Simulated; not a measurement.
# C4OAsH9, r2SCAN: a self-consistent calculation at fixed positions

Program: an electronic-structure code (development build), plane waves with its own PAW datasets. The system is an isolated atom, molecule or cluster in a periodic box.

## Input

Lengths are in Å, energies in eV and positions fractional. Keys for the starting density, mixing and convergence are left out.

```yaml
crystal:
  lattice:
    - [14.778621, 0.0, 0.0]
    - [0.0, 13.688163, 0.0]
    - [0.0, 0.0, 15.683276]
  atoms:
    - { symbol: C, position: [0.570608942, 0.515783454, 0.626026532] }
    - { symbol: O, position: [0.50683698, 0.444773777, 0.651329285] }
    - { symbol: C, position: [0.421383319, 0.467671994, 0.611127985] }
    - { symbol: As, position: [0.422019198, 0.396728069, 0.500782433] }
    - { symbol: C, position: [0.440741139, 0.459835078, 0.408672146] }
    - { symbol: C, position: [0.464004175, 0.562369035, 0.409383208] }
    - { symbol: H, position: [0.582697595, 0.509698927, 0.55528252] }
    - { symbol: H, position: [0.548956972, 0.585568575, 0.638996824] }
    - { symbol: H, position: [0.632544972, 0.503616961, 0.653740809] }
    - { symbol: H, position: [0.367455028, 0.44325807, 0.647426427] }
    - { symbol: H, position: [0.416619231, 0.541301466, 0.599280996] }
    - { symbol: H, position: [0.436443347, 0.415941503, 0.348625109] }
    - { symbol: H, position: [0.471501765, 0.588263233, 0.346259191] }
    - { symbol: H, position: [0.41314819, 0.603271931, 0.440642233] }
    - { symbol: H, position: [0.526937235, 0.574423093, 0.444478514] }
kpoints:
  mp_grid: { grid: [1, 1, 1], shift: [0.0, 0.0, 0.0] }
magnetization:
  spin_polarized: false
scf:
  occupations: { method: gaussian, width: 0.1103 }
  lower_state_search: "off"
hamiltonian:
  pseudopotentials: { kind: paw }
  xc: r2scan
basis:
  ecutwfc: 500
```

## Result

- Free energy: -6580.6833 eV per cell, -438.7122 eV per atom (its zero depends on the PAW datasets)
- Energy extrapolated to zero smearing: -6580.6833 eV per cell
- Valence electrons: 46
- k-points at the start of the run: 1
- Spin: not polarised

Electrons near each atom are the smooth valence density's integral over a sphere (radii in Å: C 1.06, O 0.95, As 1.40, H 0.66). The spheres may overlap, only waves up to 11 Å⁻¹ are summed, and the values aren't ionic charges.

| Atom | Electrons |
|---|---|
| C 1 | 4.90 |
| O 2 | 5.96 |
| C 3 | 4.68 |
| As 4 | 14.68 |
| C 5 | 4.46 |
| C 6 | 4.83 |
| H 7 | 0.85 |
| H 8 | 0.98 |
| H 9 | 0.97 |
| H 10 | 0.95 |
| H 11 | 0.98 |
| H 12 | 0.83 |
| H 13 | 0.92 |
| H 14 | 0.92 |
| H 15 | 0.87 |

Long-wave Fourier components of the smooth valence density, as its integral over the cell times exp(-iG·r), in electrons:

| h k l | d, Å | Re | Im |
|---|---|---|---|
| 0 0 1 | 15.683 | -37.0 | 6.93 |
| 1 0 0 | 14.779 | -41.0 | -9.76 |
| 0 1 0 | 13.688 | -40.2 | -9.42 |
| 1 0 1 | 10.756 | 30.8 | 3.26 |
| 1 0 -1 | 10.756 | 34.9 | 15.2 |
| 0 1 1 | 10.313 | 34.3 | 1.78 |
| 0 1 -1 | 10.313 | 29.6 | 15.4 |
| 1 1 0 | 10.042 | 31.1 | 16.0 |
| 1 -1 0 | 10.042 | 40.6 | -0.30 |
| 1 1 1 | 8.457 | -24.2 | -9.43 |
| 1 1 -1 | 8.457 | -23.7 | -20.1 |
| 1 -1 1 | 8.457 | -28.7 | 6.37 |
| 1 -1 -1 | 8.457 | -37.0 | -6.39 |
| 0 0 2 | 7.842 | 16.9 | -7.22 |

This state isn't known to be the ground state.
